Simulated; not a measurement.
# Se4Cu6K2, PBE: a self-consistent calculation at fixed positions

Program: an electronic-structure code (development build), plane waves with its own PAW datasets. The cell is strained, with displaced atoms. It was generated, and needn't be a real material.

## Input

Lengths are in Å, energies in eV and positions fractional. Keys for the starting density, mixing and convergence are left out.

```yaml
crystal:
  lattice:
    - [0.002437, 4.228704, -0.004955]
    - [7.617297, -2.109741, 0.17113]
    - [3.037005, 0.011257, -7.276239]
  atoms:
    - { symbol: Se, position: [0.201013, 0.409502, 0.263103] }
    - { symbol: Se, position: [0.757066, 0.591478, 0.67787] }
    - { symbol: Se, position: [0.609615, 0.061024, 0.761291] }
    - { symbol: Se, position: [0.468905, 0.979735, 0.215683] }
    - { symbol: Cu, position: [0.066174, 0.069372, 0.615182], spin: 1.0 }
    - { symbol: Cu, position: [0.950693, 0.917998, 0.381893], spin: 1.0 }
    - { symbol: Cu, position: [0.371463, 0.596779, 0.438886], spin: 1.0 }
    - { symbol: Cu, position: [0.665587, 0.396743, 0.524554], spin: 1.0 }
    - { symbol: Cu, position: [0.396251, 0.831737, 0.596353], spin: 1.0 }
    - { symbol: Cu, position: [0.577465, 0.183432, 0.370976], spin: 1.0 }
    - { symbol: K, position: [0.1738, 0.297229, 0.945387] }
    - { symbol: K, position: [0.82858, 0.706298, 0.046529] }
kpoints:
  mp_grid: { grid: [5, 3, 3], shift: [0.0, 0.0, 0.0] }
magnetization:
  spin_polarized: true
scf:
  occupations: { method: methfessel_paxton, width: 0.0179 }
hamiltonian:
  pseudopotentials: { kind: paw }
  xc: pbe
basis:
  ecutwfc: 420
```

## Result

- Free energy: -64706.6096 eV per cell, -5392.2175 eV per atom (its zero depends on the PAW datasets)
- Energy extrapolated to zero smearing: -64706.6096 eV per cell
- Valence electrons: 196
- k-points at the start of the run: 23
- Spin: collinear, with every site's spin moment under 0.01 μB

Electrons near each atom are the smooth valence density's integral over a sphere (radii in Å: Se 1.40, Cu 1.40, K 1.40). The spheres may overlap, only waves up to 11 Å⁻¹ are summed, and the values aren't ionic charges.

| Atom | Electrons |
|---|---|
| Se 1 | 15.08 |
| Se 2 | 15.15 |
| Se 3 | 15.15 |
| Se 4 | 15.14 |
| Cu 5 | 18.63 |
| Cu 6 | 18.57 |
| Cu 7 | 18.66 |
| Cu 8 | 18.80 |
| Cu 9 | 18.50 |
| Cu 10 | 18.65 |
| K 11 | 7.89 |
| K 12 | 7.88 |

Long-wave Fourier components of the smooth valence density, as its integral over the cell times exp(-iG·r), in electrons:

| h k l | d, Å | Re | Im |
|---|---|---|---|
| 0 0 1 | 7.342 | -77.2 | -7.84 |
| 0 1 0 | 7.096 | 18.1 | -3.64 |
| 0 1 1 | 6.400 | -9.13 | -0.12 |
| 0 1 -1 | 4.368 | 5.34 | -6.96 |
| 1 0 0 | 4.053 | -28.5 | 4.55 |
| 1 -1 0 | 4.052 | -1.07 | -2.35 |
| 0 1 2 | 3.890 | -6.26 | 5.05 |
| 0 2 1 | 3.780 | 5.86 | -1.85 |
| 1 0 1 | 3.720 | -0.16 | 1.26 |
| 1 -1 -1 | 3.711 | -11.1 | 6.03 |
| 0 0 2 | 3.671 | 0.99 | -3.35 |
| 0 2 0 | 3.548 | 29.8 | -1.53 |
| 1 -1 1 | 3.404 | 7.44 | 10.6 |
| 1 0 -1 | 3.398 | 33.6 | -7.37 |

This state isn't known to be the ground state.
